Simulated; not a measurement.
# Fe2O4, PBE +U: a self-consistent calculation at fixed positions

Program: an electronic-structure code (development build), plane waves with its own PAW datasets. The cell is a known structure type with other elements put in, at an estimated volume. It was generated, and needn't be a real material.

## Input

Lengths are in Å, energies in eV and positions fractional. Keys for the starting density, mixing and convergence are left out.

```yaml
crystal:
  lattice:
    - [4.52767892, 0.0, 0.0]
    - [0.0, 4.52767892, 0.0]
    - [0.0, 0.0, 2.97627733]
  atoms:
    - { symbol: Fe, position: [0.0, 0.0, 0.0], spin: 4.0 }
    - { symbol: Fe, position: [0.5, 0.5, 0.5], spin: 4.0 }
    - { symbol: O, position: [0.304, 0.304, 0.0] }
    - { symbol: O, position: [0.696, 0.696, 0.0] }
    - { symbol: O, position: [0.804, 0.196, 0.5] }
    - { symbol: O, position: [0.196, 0.804, 0.5] }
kpoints:
  mp_grid: { grid: [4, 4, 6], shift: [0.5, 0.5, 0.5] }
magnetization:
  spin_polarized: true
scf:
  occupations: { method: fermi_dirac, width: 0.0647 }
hamiltonian:
  pseudopotentials: { kind: paw }
  xc: pbe
  hubbard:
    projectors: all-electron-ortho-atomic
    sites: [{ species: Fe, l: d, u_eff: 5.81 }]
basis:
  ecutwfc: 420
```

## Result

- Free energy: -11220.8637 eV per cell, -1870.1440 eV per atom (its zero depends on the PAW datasets)
- Energy extrapolated to zero smearing: -11220.8539 eV per cell
- Valence electrons: 56
- k-points at the start of the run: 9
- Spin: collinear
- Total spin moment of the cell: about 8.1 μB

Electrons near each atom are the smooth valence density's integral over a sphere (radii in Å: Fe 1.40, O 0.95). The spheres may overlap, only waves up to 11 Å⁻¹ are summed, and the values aren't ionic charges. The spin moments are the program's own, from other spheres that don't overlap.

| Atom | Electrons | Spin moment, μB |
|---|---|---|
| Fe 1 | 16.21 | 3.66 |
| Fe 2 | 16.21 | 3.66 |
| O 3 | 5.67 | -0.01 |
| O 4 | 5.67 | -0.01 |
| O 5 | 5.67 | -0.01 |
| O 6 | 5.67 | -0.01 |

Long-wave Fourier components of the smooth valence density, as its integral over the cell times exp(-iG·r), in electrons:

| h k l | d, Å | Re | Im |
|---|---|---|---|
| 1 1 0 | 3.202 | 24.8 | 0.00 |
| 1 -1 0 | 3.202 | 24.8 | 0.00 |
| 0 1 1 | 2.487 | 14.6 | 0.00 |
| 0 1 -1 | 2.487 | 14.6 | 0.00 |
| 1 0 1 | 2.487 | 14.6 | 0.00 |
| 1 0 -1 | 2.487 | 14.6 | 0.00 |
| 0 2 0 | 2.264 | 7.66 | 0.00 |
| 2 0 0 | 2.264 | 7.66 | 0.00 |
| 1 1 1 | 2.180 | -12.0 | 0.00 |
| 1 1 -1 | 2.180 | -12.0 | 0.00 |
| 1 -1 1 | 2.180 | 12.0 | 0.00 |
| 1 -1 -1 | 2.180 | 12.0 | 0.00 |
| 1 2 0 | 2.025 | 7.27 | 0.00 |
| 1 -2 0 | 2.025 | -7.27 | 0.00 |

This state isn't known to be the ground state.
